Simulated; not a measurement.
# Cl6B2YSi2Pt2, a composed functional: a self-consistent calculation at fixed positions

Program: an electronic-structure code (development build), plane waves with its own PAW datasets. The cell is a stack of two films. It was generated, and needn't be a real material.

## Input

Lengths are in Å, energies in eV and positions fractional. Keys for the starting density, mixing and convergence are left out.

```yaml
crystal:
  lattice:
    - [5.050993, -0.019005, 0.0049]
    - [2.545157, -5.33207, -0.084903]
    - [0.010671, 0.183864, 11.162339]
  atoms:
    - { symbol: Cl, position: [0.632765, 0.188461, 0.174153] }
    - { symbol: Cl, position: [0.678381, 0.815983, 0.516938] }
    - { symbol: Cl, position: [0.325895, 0.769184, 0.17182] }
    - { symbol: Cl, position: [0.957451, 0.093792, 0.523286] }
    - { symbol: Cl, position: [0.916326, 0.467848, 0.174811] }
    - { symbol: Cl, position: [0.235475, 0.515513, 0.521414] }
    - { symbol: B, position: [0.614093, 0.46834, 0.179806] }
    - { symbol: B, position: [0.968573, 0.805842, 0.529849] }
    - { symbol: "Y", position: [0.682625, 0.336631, 0.737152] }
    - { symbol: Si, position: [0.019393, 0.671387, 0.851233] }
    - { symbol: Si, position: [0.213267, 0.274859, 0.912137] }
    - { symbol: Pt, position: [0.820548, 0.053138, 0.96027] }
    - { symbol: Pt, position: [0.42777, 0.902018, 0.812084] }
kpoints:
  mp_grid: { grid: [4, 4, 2], shift: [0.5, 0.0, 0.0] }
magnetization:
  spin_polarized: false
scf:
  occupations: { method: fermi_dirac }
  lower_state_search: "off"
hamiltonian:
  pseudopotentials: { kind: paw }
  xc: { exchange: { rpw86: 0.59, rpbe: 0.41 }, correlation: pbe }
basis:
  ecutwfc: 420
```

## Result

- Free energy: -37170.9189 eV per cell, -2859.3015 eV per atom (its zero depends on the PAW datasets)
- Energy extrapolated to zero smearing: -37170.8524 eV per cell
- Valence electrons: 103
- k-points at the start of the run: 16
- Spin: not polarised

Electrons near each atom are the smooth valence density's integral over a sphere (radii in Å: Cl 1.28, B 1.15, Y 1.40, Si 1.40, Pt 1.40). The spheres may overlap, only waves up to 11 Å⁻¹ are summed, and the values aren't ionic charges.

| Atom | Electrons |
|---|---|
| Cl 1 | 6.57 |
| Cl 2 | 6.76 |
| Cl 3 | 6.38 |
| Cl 4 | 6.50 |
| Cl 5 | 6.66 |
| Cl 6 | 6.49 |
| B 7 | 4.38 |
| B 8 | 4.65 |
| Y 9 | 8.73 |
| Si 10 | 3.41 |
| Si 11 | 3.54 |
| Pt 12 | 16.93 |
| Pt 13 | 16.93 |

Long-wave Fourier components of the smooth valence density, as its integral over the cell times exp(-iG·r), in electrons:

| h k l | d, Å | Re | Im |
|---|---|---|---|
| 0 0 1 | 11.158 | 15.9 | 18.2 |
| 0 0 2 | 5.579 | 1.85 | 1.24 |
| 0 1 0 | 5.320 | 18.1 | 0.14 |
| 0 1 -1 | 4.865 | 15.3 | -20.4 |
| 0 1 1 | 4.742 | 11.1 | 7.41 |
| 1 1 0 | 4.576 | 11.8 | 1.26 |
| 1 0 0 | 4.550 | -4.73 | 15.2 |
| 1 1 -1 | 4.252 | 0.92 | 1.73 |
| 1 0 1 | 4.237 | -3.18 | -0.30 |
| 1 1 1 | 4.216 | 11.1 | -2.19 |
| 1 0 -1 | 4.190 | -3.23 | 15.2 |
| 0 1 -2 | 3.915 | 14.6 | -16.1 |
| 0 1 2 | 3.788 | 6.98 | 14.9 |
| 0 0 3 | 3.719 | -31.4 | 7.86 |

This state isn't known to be the ground state.
